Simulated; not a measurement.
# Sn2Ga4Tl2, a composed functional: a self-consistent calculation at fixed positions

Program: an electronic-structure code (development build), plane waves with its own PAW datasets. The cell is a known structure type with other elements put in, at an estimated volume. It was generated, and needn't be a real material.

## Input

Lengths are in Å, energies in eV and positions fractional. Keys for the starting density, mixing and convergence are left out.

```yaml
crystal:
  lattice:
    - [0.0, 5.969592, 0.0]
    - [5.969592, 0.0, 0.0]
    - [2.984796, 2.984796, -5.969592]
  atoms:
    - { symbol: Sn, position: [0.5, 0.5, 0.0] }
    - { symbol: Sn, position: [0.25, 0.75, 0.5] }
    - { symbol: Ga, position: [0.375, 0.362, 0.75] }
    - { symbol: Ga, position: [0.638, 0.125, 0.25] }
    - { symbol: Ga, position: [0.875, 0.888, 0.75] }
    - { symbol: Ga, position: [0.112, 0.625, 0.25] }
    - { symbol: Tl, position: [0.0, 0.0, 0.0] }
    - { symbol: Tl, position: [0.75, 0.25, 0.5] }
kpoints:
  mp_grid: { grid: [4, 4, 3], shift: [0.5, 0.5, 0.5] }
magnetization:
  spin_polarized: false
scf:
  occupations: { method: cold, width: 0.1191 }
  lower_state_search: "off"
hamiltonian:
  pseudopotentials: { kind: paw }
  xc: { exchange: r2scan, correlation: pbe }
basis:
  ecutwfc: 500
```

## Result

- Free energy: -50145.0115 eV per cell, -6268.1264 eV per atom (its zero depends on the PAW datasets)
- Energy extrapolated to zero smearing: -50145.0118 eV per cell
- Valence electrons: 106
- k-points at the start of the run: 16
- Spin: not polarised

Electrons near each atom are the smooth valence density's integral over a sphere (radii in Å: Sn 1.40, Ga 1.40, Tl 1.40). The spheres may overlap, only waves up to 11 Å⁻¹ are summed, and the values aren't ionic charges.

| Atom | Electrons |
|---|---|
| Sn 1 | 12.36 |
| Sn 2 | 12.36 |
| Ga 3 | 12.19 |
| Ga 4 | 12.19 |
| Ga 5 | 12.19 |
| Ga 6 | 12.19 |
| Tl 7 | 11.55 |
| Tl 8 | 11.55 |

Long-wave Fourier components of the smooth valence density, as its integral over the cell times exp(-iG·r), in electrons:

| h k l | d, Å | Re | Im |
|---|---|---|---|
| 0 1 0 | 5.339 | 0.20 | -0.21 |
| 0 1 1 | 5.339 | 0.21 | 0.20 |
| 1 0 0 | 5.339 | 0.21 | 0.20 |
| 1 0 1 | 5.339 | 0.20 | -0.21 |
| 1 1 0 | 3.446 | 33.9 | 38.8 |
| 1 1 2 | 3.446 | 33.9 | -38.8 |
| 1 -1 1 | 3.446 | 33.9 | 38.8 |
| 1 -1 -1 | 3.446 | 33.9 | -38.8 |
| 0 1 2 | 3.311 | -2.34 | 2.35 |
| 0 1 -1 | 3.311 | -2.36 | -2.35 |
| 1 0 2 | 3.311 | -2.35 | -2.34 |
| 1 0 -1 | 3.311 | -2.35 | 2.36 |
| 0 0 2 | 2.985 | -6.25 | 0.00 |
| 0 2 1 | 2.985 | -5.99 | 0.00 |

This state isn't known to be the ground state.
